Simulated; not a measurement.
# Os4As8, PBE with spin-orbit coupling: a self-consistent calculation at fixed positions

Program: an electronic-structure code (development build), plane waves with its own PAW datasets. The cell is a known structure type with other elements put in, then strained and with its atoms displaced. It was generated, and needn't be a real material.

## Input

Lengths are in Å, energies in eV and positions fractional. Keys for the starting density, mixing and convergence are left out.

```yaml
crystal:
  lattice:
    - [5.610265, 0.014983, 0.016732]
    - [0.014983, 5.615065, -0.03806]
    - [0.016732, -0.03806, 5.737882]
  atoms:
    - { symbol: Os, position: [0.997517, 0.005856, 0.994055] }
    - { symbol: Os, position: [0.494878, 0.996758, 0.50183] }
    - { symbol: Os, position: [0.495557, 0.489046, 0.993712] }
    - { symbol: Os, position: [0.993399, 0.497912, 0.506595] }
    - { symbol: As, position: [0.395892, 0.389498, 0.390075] }
    - { symbol: As, position: [0.110965, 0.619125, 0.882652] }
    - { symbol: As, position: [0.88024, 0.127575, 0.614709] }
    - { symbol: As, position: [0.625582, 0.881519, 0.121161] }
    - { symbol: As, position: [0.621714, 0.617478, 0.623504] }
    - { symbol: As, position: [0.878237, 0.386464, 0.120516] }
    - { symbol: As, position: [0.110067, 0.886657, 0.387372] }
    - { symbol: As, position: [0.385939, 0.120746, 0.880373] }
kpoints:
  mp_grid: { grid: [3, 3, 3], shift: [0.5, 0.0, 0.0] }
magnetization:
  noncollinear: true
  spin_orbit: true
scf:
  occupations: { method: fermi_dirac }
hamiltonian:
  pseudopotentials: { kind: paw_fr }
  xc: pbe
basis:
  ecutwfc: 420
```

## Result

- Free energy: -84498.3352 eV per cell, -7041.5279 eV per atom (its zero depends on the PAW datasets)
- Energy extrapolated to zero smearing: -84498.1916 eV per cell
- Valence electrons: 184
- k-points at the start of the run: 14
- Spin: spinor wavefunctions, with every site's spin moment under 0.01 μB

Electrons near each atom are the smooth valence density's integral over a sphere (radii in Å: Os 1.40, As 1.40). The spheres may overlap, only waves up to 11 Å⁻¹ are summed, and the values aren't ionic charges.

| Atom | Electrons |
|---|---|
| Os 1 | 15.57 |
| Os 2 | 15.58 |
| Os 3 | 15.61 |
| Os 4 | 15.65 |
| As 5 | 14.73 |
| As 6 | 14.81 |
| As 7 | 14.90 |
| As 8 | 14.71 |
| As 9 | 14.95 |
| As 10 | 14.81 |
| As 11 | 14.74 |
| As 12 | 14.88 |

Long-wave Fourier components of the smooth valence density, as the integral over the cell of the density times exp(-iG·r), in electrons:

| h k l | d, Å | Re | Im |
|---|---|---|---|
| 0 0 1 | 5.737 | -1.00 | 2.45 |
| 0 1 0 | 5.615 | -1.08 | -1.54 |
| 1 0 0 | 5.610 | 0.20 | 3.02 |
| 0 1 -1 | 4.040 | -0.70 | 0.47 |
| 1 0 1 | 4.023 | 1.53 | -0.18 |
| 1 0 -1 | 3.999 | -0.94 | -0.17 |
| 0 1 1 | 3.986 | 0.56 | -1.37 |
| 1 1 0 | 3.979 | 0.82 | 0.02 |
| 1 -1 0 | 3.958 | 0.58 | -2.12 |
| 1 -1 1 | 3.279 | 6.64 | -0.20 |
| 1 1 -1 | 3.278 | 4.11 | 3.24 |
| 1 1 1 | 3.262 | 4.39 | 1.63 |
| 1 -1 -1 | 3.237 | 5.15 | 0.55 |
| 0 0 2 | 2.869 | 42.2 | 0.15 |

This state isn't known to be the ground state.
